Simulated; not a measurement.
# H9Lu3Zr3, a composed functional: a self-consistent calculation at fixed positions

Program: an electronic-structure code (development build), plane waves with its own PAW datasets. The cell is a known structure type with other elements put in, at an estimated volume. It was generated, and needn't be a real material.

## Input

Lengths are in Å, energies in eV and positions fractional. Keys for the starting density, mixing and convergence are left out.

```yaml
crystal:
  lattice:
    - [2.795571, 4.842068, 0.0]
    - [-2.795571, 4.842068, 0.0]
    - [-2.795571, 1.61402, 6.669214]
  atoms:
    - { symbol: H, position: [0.6976, 0.0188, 0.6788] }
    - { symbol: H, position: [0.2836, 0.0188, 0.6788] }
    - { symbol: H, position: [0.6976, 0.6048, 0.6788] }
    - { symbol: H, position: [0.7164, 0.9812, 0.3212] }
    - { symbol: H, position: [0.3024, 0.9812, 0.3212] }
    - { symbol: H, position: [0.3024, 0.3952, 0.3212] }
    - { symbol: H, position: [0.5, 0.5, 0.0] }
    - { symbol: H, position: [0.0, 0.5, 0.0] }
    - { symbol: H, position: [0.5, 0.0, 0.0] }
    - { symbol: Lu, position: [0.0, 0.0, 0.0] }
    - { symbol: Lu, position: [0.2111, 0.5778, 0.6333] }
    - { symbol: Lu, position: [0.7889, 0.4222, 0.3667] }
    - { symbol: Zr, position: [0.5, 0.0, 0.5] }
    - { symbol: Zr, position: [0.376, 0.248, 0.128] }
    - { symbol: Zr, position: [0.624, 0.752, 0.872] }
kpoints:
  mp_grid: { grid: [4, 4, 3], shift: [0.0, 0.0, 0.0] }
magnetization:
  spin_polarized: false
scf:
  occupations: { method: fermi_dirac, width: 0.0861 }
  lower_state_search: "off"
hamiltonian:
  pseudopotentials: { kind: paw }
  xc: { exchange: { rpbe: 0.56, b88: 0.44 }, correlation: pbe }
basis:
  ecutwfc: 420
```

## Result

- Free energy: -56986.8390 eV per cell, -3799.1226 eV per atom (its zero depends on the PAW datasets)
- Energy extrapolated to zero smearing: -56986.7674 eV per cell
- Valence electrons: 120
- k-points at the start of the run: 17
- Spin: not polarised

Electrons near each atom are the smooth valence density's integral over a sphere (radii in Å: H 0.66, Lu 1.40, Zr 1.40). The spheres may overlap, only waves up to 11 Å⁻¹ are summed, and the values aren't ionic charges.

| Atom | Electrons |
|---|---|
| H 1 | 0.74 |
| H 2 | 0.74 |
| H 3 | 0.74 |
| H 4 | 0.74 |
| H 5 | 0.74 |
| H 6 | 0.74 |
| H 7 | 0.74 |
| H 8 | 0.74 |
| H 9 | 0.74 |
| Lu 10 | 22.66 |
| Lu 11 | 22.70 |
| Lu 12 | 22.70 |
| Zr 13 | 11.17 |
| Zr 14 | 10.73 |
| Zr 15 | 10.73 |

Long-wave Fourier components of the smooth valence density, as its integral over the cell times exp(-iG·r), in electrons:

| h k l | d, Å | Re | Im |
|---|---|---|---|
| 0 0 1 | 6.669 | -3.32 | 0.00 |
| 1 1 0 | 4.706 | 6.94 | 0.00 |
| 0 1 1 | 4.706 | 6.94 | 0.00 |
| 1 0 0 | 4.706 | 6.94 | 0.00 |
| 0 1 0 | 4.358 | -5.76 | 0.00 |
| 1 0 -1 | 4.358 | -5.76 | 0.00 |
| 1 1 1 | 4.358 | -5.76 | 0.00 |
| 0 1 2 | 3.479 | 30.9 | 0.00 |
| 1 0 1 | 3.479 | 30.9 | 0.00 |
| 1 1 -1 | 3.479 | 30.9 | 0.00 |
| 0 0 2 | 3.335 | 20.1 | 0.00 |
| 0 1 -1 | 3.084 | 51.9 | 0.00 |
| 1 0 -2 | 3.084 | 51.9 | 0.00 |
| 1 1 2 | 3.084 | 51.9 | 0.00 |

This state isn't known to be the ground state.
